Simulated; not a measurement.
# Ag2Zr6Ni3In3, r2SCAN: a self-consistent calculation at fixed positions

Program: an electronic-structure code (development build), plane waves with its own PAW datasets. The cell is a stack of two films. It was generated, and needn't be a real material.

## Input

Lengths are in Å, energies in eV and positions fractional. Keys for the starting density, mixing and convergence are left out.

```yaml
crystal:
  lattice:
    - [4.166379, -0.049162, -0.07996]
    - [-0.053768, 4.566063, -0.078299]
    - [-0.264254, -0.236599, 13.742353]
  atoms:
    - { symbol: Ag, position: [0.934411, 0.096961, 0.081255] }
    - { symbol: Ag, position: [0.957177, 0.121885, 0.39956] }
    - { symbol: Zr, position: [0.925367, 0.584731, 0.238619] }
    - { symbol: Zr, position: [0.943083, 0.629936, 0.555941] }
    - { symbol: Zr, position: [0.455715, 0.098611, 0.241308] }
    - { symbol: Zr, position: [0.445834, 0.098003, 0.55433] }
    - { symbol: Zr, position: [0.471347, 0.627712, 0.077146] }
    - { symbol: Zr, position: [0.442925, 0.568653, 0.400249] }
    - { symbol: Ni, position: [0.222997, 0.178687, 0.715747] }
    - { symbol: Ni, position: [0.238346, 0.925684, 0.86136] }
    - { symbol: Ni, position: [0.248377, 0.438909, 0.86818] }
    - { symbol: In, position: [0.720188, 0.692766, 0.90971] }
    - { symbol: In, position: [0.738411, 0.153004, 0.818011] }
    - { symbol: In, position: [0.220346, 0.692863, 0.716952] }
kpoints:
  mp_grid: { grid: [4, 4, 2], shift: [0.0, 0.0, 0.5] }
magnetization:
  spin_polarized: false
scf:
  occupations: { method: fermi_dirac, width: 0.0168 }
  lower_state_search: "off"
hamiltonian:
  pseudopotentials: { kind: paw }
  xc: r2scan
basis:
  ecutwfc: 500
```

## Result

- Free energy: -74742.7164 eV per cell, -5338.7655 eV per atom (its zero depends on the PAW datasets)
- Energy extrapolated to zero smearing: -74742.7098 eV per cell
- Valence electrons: 203
- k-points at the start of the run: 16
- Spin: not polarised

Electrons near each atom are the smooth valence density's integral over a sphere (radii in Å: Ag 1.40, Zr 1.40, Ni 1.38, In 1.40). The spheres may overlap, only waves up to 11 Å⁻¹ are summed, and the values aren't ionic charges.

| Atom | Electrons |
|---|---|
| Ag 1 | 18.15 |
| Ag 2 | 18.30 |
| Zr 3 | 10.14 |
| Zr 4 | 10.24 |
| Zr 5 | 10.08 |
| Zr 6 | 10.11 |
| Zr 7 | 10.04 |
| Zr 8 | 10.14 |
| Ni 9 | 18.38 |
| Ni 10 | 18.58 |
| Ni 11 | 18.34 |
| In 12 | 12.14 |
| In 13 | 12.04 |
| In 14 | 12.24 |

Long-wave Fourier components of the smooth valence density, as its integral over the cell times exp(-iG·r), in electrons:

| h k l | d, Å | Re | Im |
|---|---|---|---|
| 0 0 1 | 13.729 | 14.7 | 27.1 |
| 0 0 2 | 6.864 | -14.1 | 28.4 |
| 0 0 3 | 4.576 | -24.6 | -11.7 |
| 0 1 0 | 4.563 | 16.2 | -12.1 |
| 0 1 -1 | 4.376 | 0.56 | 6.79 |
| 0 1 1 | 4.285 | -0.94 | 9.90 |
| 1 0 0 | 4.163 | 15.8 | -29.3 |
| 1 0 -1 | 4.028 | -40.1 | 2.73 |
| 1 0 1 | 3.942 | 35.4 | -3.44 |
| 0 1 -2 | 3.863 | -2.85 | 14.2 |
| 0 1 2 | 3.740 | -3.85 | 6.59 |
| 1 0 -2 | 3.623 | -7.15 | 25.7 |
| 1 0 2 | 3.500 | 9.46 | 22.7 |
| 0 0 4 | 3.432 | -29.1 | -8.54 |

This state isn't known to be the ground state.
